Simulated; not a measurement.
# Co2F6, PBE: a self-consistent calculation at fixed positions

Program: an electronic-structure code (development build), plane waves with its own PAW datasets. The cell is a known structure type with other elements put in, at an estimated volume. It was generated, and needn't be a real material.

## Input

Lengths are in Å, energies in eV and positions fractional. Keys for the starting density, mixing and convergence are left out.

```yaml
crystal:
  lattice:
    - [5.266048, 0.0, 0.0]
    - [-2.47079, 4.462941, 0.0]
    - [-2.47079, 1.547523, 4.186046]
  atoms:
    - { symbol: Co, position: [0.0, 0.0, 0.0], spin: 3.0 }
    - { symbol: Co, position: [0.5, 0.5, 0.5], spin: 3.0 }
    - { symbol: F, position: [0.75, 0.6607, 0.25], spin: 0.0 }
    - { symbol: F, position: [0.75, 0.8393, 0.6607], spin: 0.0 }
    - { symbol: F, position: [0.75, 0.25, 0.8393], spin: 0.0 }
    - { symbol: F, position: [0.25, 0.3393, 0.75], spin: 0.0 }
    - { symbol: F, position: [0.25, 0.1607, 0.3393], spin: 0.0 }
    - { symbol: F, position: [0.25, 0.75, 0.1607], spin: 0.0 }
kpoints:
  mp_grid: { grid: [4, 4, 4], shift: [0.5, 0.0, 0.0] }
magnetization:
  spin_polarized: true
scf:
  occupations: { method: methfessel_paxton, width: 0.2561 }
hamiltonian:
  pseudopotentials: { kind: paw }
  xc: pbe
basis:
  ecutwfc: 420
```

## Result

- Free energy: -15099.7807 eV per cell, -1887.4726 eV per atom (its zero depends on the PAW datasets)
- Energy extrapolated to zero smearing: -15099.7775 eV per cell
- Valence electrons: 76
- k-points at the start of the run: 32 (the crystal's symmetry wasn't imposed)
- Spin: collinear
- Total spin moment of the cell: about -4.0 μB

Electrons near each atom are the smooth valence density's integral over a sphere (radii in Å: Co 1.39, F 0.96). The spheres may overlap, only waves up to 11 Å⁻¹ are summed, and the values aren't ionic charges. The spin moments are the program's own, from other spheres that don't overlap.

| Atom | Electrons | Spin moment, μB |
|---|---|---|
| Co 1 | 17.36 | -2.72 |
| Co 2 | 17.48 | -0.38 |
| F 3 | 6.71 | -0.11 |
| F 4 | 6.71 | -0.11 |
| F 5 | 6.71 | -0.11 |
| F 6 | 6.71 | -0.11 |
| F 7 | 6.71 | -0.11 |
| F 8 | 6.71 | -0.11 |

Long-wave Fourier components of the smooth valence density, as its integral over the cell times exp(-iG·r), in electrons:

| h k l | d, Å | Re | Im |
|---|---|---|---|
| 1 0 0 | 4.365 | -0.06 | 0.00 |
| 0 1 0 | 4.186 | -0.07 | 0.00 |
| 0 0 1 | 4.186 | -0.07 | 0.00 |
| 1 -1 -1 | 4.186 | -0.07 | 0.00 |
| 0 1 1 | 3.662 | 34.8 | 0.00 |
| 1 -1 0 | 3.662 | 34.8 | 0.00 |
| 1 0 -1 | 3.662 | 34.8 | 0.00 |
| 1 1 0 | 2.630 | 16.0 | 0.00 |
| 1 0 1 | 2.630 | 16.0 | 0.00 |
| 2 -1 -1 | 2.630 | 16.0 | 0.00 |
| 1 -2 -1 | 2.551 | 10.1 | 0.00 |
| 0 1 -1 | 2.551 | 10.1 | 0.00 |
| 1 -1 -2 | 2.551 | 10.1 | 0.00 |
| 0 2 1 | 2.202 | -17.2 | 0.00 |

This state isn't known to be the ground state.
